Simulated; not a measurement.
# La2Ge2, PBE0: a self-consistent calculation at fixed positions

Program: an electronic-structure code (development build), plane waves with its own PAW datasets. The cell is a known structure type with other elements put in, at an estimated volume. It was generated, and needn't be a real material.

## Input

Lengths are in Å, energies in eV and positions fractional. Keys for the starting density, mixing and convergence are left out.

```yaml
crystal:
  lattice:
    - [4.865162, 0.0, 0.0]
    - [2.432581, -5.74753, 0.0]
    - [0.0, 0.0, -4.218565]
  atoms:
    - { symbol: La, position: [0.138, 0.724, 0.75] }
    - { symbol: La, position: [0.862, 0.276, 0.25] }
    - { symbol: Ge, position: [0.43, 0.14, 0.75] }
    - { symbol: Ge, position: [0.57, 0.86, 0.25] }
kpoints:
  mp_grid: { grid: [3, 2, 3], shift: [0, 0, 0] }
magnetization:
  spin_polarized: false
scf:
  occupations: { method: fermi_dirac, width: 0.0321 }
hamiltonian:
  pseudopotentials: { kind: paw }
  xc: pbe0
basis:
  ecutwfc: 420
```

## Result

The hybrid ran on the mesh above. Its free energy and density were then corrected to a 4×3×4 mesh, by adding the change that a PBE run showed between the two meshes.

- Free energy: -21101.9596 eV per cell, -5275.4899 eV per atom (its zero depends on the PAW datasets)
- Valence electrons: 50
- k-points at the start of the run: 8
- Spin: not polarised

Electrons near each atom are the smooth valence density's integral over a sphere (radii in Å: La 1.40, Ge 1.40). The spheres may overlap, only waves up to 11 Å⁻¹ are summed, and the values aren't ionic charges.

| Atom | Electrons |
|---|---|
| La 1 | 8.11 |
| La 2 | 8.11 |
| Ge 3 | 12.92 |
| Ge 4 | 12.92 |

Long-wave Fourier components of the smooth valence density, as its integral over the cell times exp(-iG·r), in electrons:

| h k l | d, Å | Re | Im |
|---|---|---|---|
| 0 1 0 | 5.747 | 13.3 | 0.00 |
| 1 0 0 | 4.480 | -12.5 | 0.00 |
| 1 1 0 | 4.480 | -12.5 | 0.00 |
| 0 1 1 | 3.401 | 6.66 | 0.00 |
| 0 1 -1 | 3.401 | -6.66 | 0.00 |
| 1 0 1 | 3.071 | 14.5 | 0.00 |
| 1 0 -1 | 3.071 | -14.5 | 0.00 |
| 1 1 1 | 3.071 | -14.5 | 0.00 |
| 1 1 -1 | 3.071 | 14.5 | 0.00 |
| 1 2 0 | 3.010 | -11.5 | 0.00 |
| 1 -1 0 | 3.010 | -11.4 | 0.00 |
| 0 2 0 | 2.874 | -10.6 | 0.00 |
| 1 2 1 | 2.450 | -19.1 | 0.00 |
| 1 2 -1 | 2.450 | 19.1 | 0.00 |

This state isn't known to be the ground state.
